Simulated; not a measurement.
# Mn3Sn, PBE +U: a self-consistent calculation at fixed positions

Program: an electronic-structure code (development build), plane waves with its own PAW datasets. The cell is a known structure type with other elements put in, at an estimated volume. It was generated, and needn't be a real material.

## Input

Lengths are in Å, energies in eV and positions fractional. Keys for the starting density, mixing and convergence are left out.

```yaml
crystal:
  lattice:
    - [3.94646233, 0.0, 0.0]
    - [0.0, 3.94646233, 0.0]
    - [0.0, 0.0, 3.94646233]
  atoms:
    - { symbol: Mn, position: [0.0, 0.5, 0.5], spin: 4.5 }
    - { symbol: Mn, position: [0.5, 0.0, 0.5], spin: 4.5 }
    - { symbol: Mn, position: [0.5, 0.5, 0.0], spin: -4.5 }
    - { symbol: Sn, position: [0.0, 0.0, 0.0], spin: 0.0 }
kpoints:
  mp_grid: { grid: [5, 5, 5], shift: [0.5, 0.5, 0.5] }
magnetization:
  spin_polarized: true
  magnetic_field: 26.89
scf:
  occupations: { method: gaussian, width: 0.0746 }
hamiltonian:
  pseudopotentials: { kind: paw }
  xc: pbe
  hubbard:
    projectors: all-electron-ortho-atomic
    sites: [{ species: Mn, l: d, u: 3.84, j: 0.81 }]
basis:
  ecutwfc: 420
```

## Result

- Free energy: -17715.4183 eV per cell, -4428.8546 eV per atom (its zero depends on the PAW datasets)
- Energy extrapolated to zero smearing: -17715.4160 eV per cell
- Valence electrons: 59
- k-points at the start of the run: 63 (the crystal's symmetry wasn't imposed)
- Spin: collinear
- Total spin moment of the cell: about 4.1 μB

Electrons near each atom are the smooth valence density's integral over a sphere (radii in Å: Mn 1.40, Sn 1.40). The spheres may overlap, only waves up to 11 Å⁻¹ are summed, and the values aren't ionic charges. The spin moments are the program's own, from other spheres that don't overlap.

| Atom | Electrons | Spin moment, μB |
|---|---|---|
| Mn 1 | 14.36 | 4.00 |
| Mn 2 | 14.36 | 4.00 |
| Mn 3 | 14.38 | -3.98 |
| Sn 4 | 12.66 | -0.02 |

Long-wave Fourier components of the smooth valence density, as its integral over the cell times exp(-iG·r), in electrons:

| h k l | d, Å | Re | Im |
|---|---|---|---|
| 0 0 1 | 3.946 | -1.88 | 0.00 |
| 0 1 0 | 3.946 | -1.94 | 0.00 |
| 1 0 0 | 3.946 | -1.94 | 0.00 |
| 0 1 1 | 2.791 | -2.19 | 0.00 |
| 0 1 -1 | 2.791 | -2.19 | 0.00 |
| 1 0 1 | 2.791 | -2.19 | 0.00 |
| 1 0 -1 | 2.791 | -2.19 | 0.00 |
| 1 1 0 | 2.791 | -2.24 | 0.00 |
| 1 -1 0 | 2.791 | -2.24 | 0.00 |
| 1 1 1 | 2.279 | 31.5 | 0.00 |
| 1 1 -1 | 2.279 | 31.5 | 0.00 |
| 1 -1 1 | 2.279 | 31.5 | 0.00 |
| 1 -1 -1 | 2.279 | 31.5 | 0.00 |
| 0 0 2 | 1.973 | 27.2 | 0.00 |

This state isn't known to be the ground state.
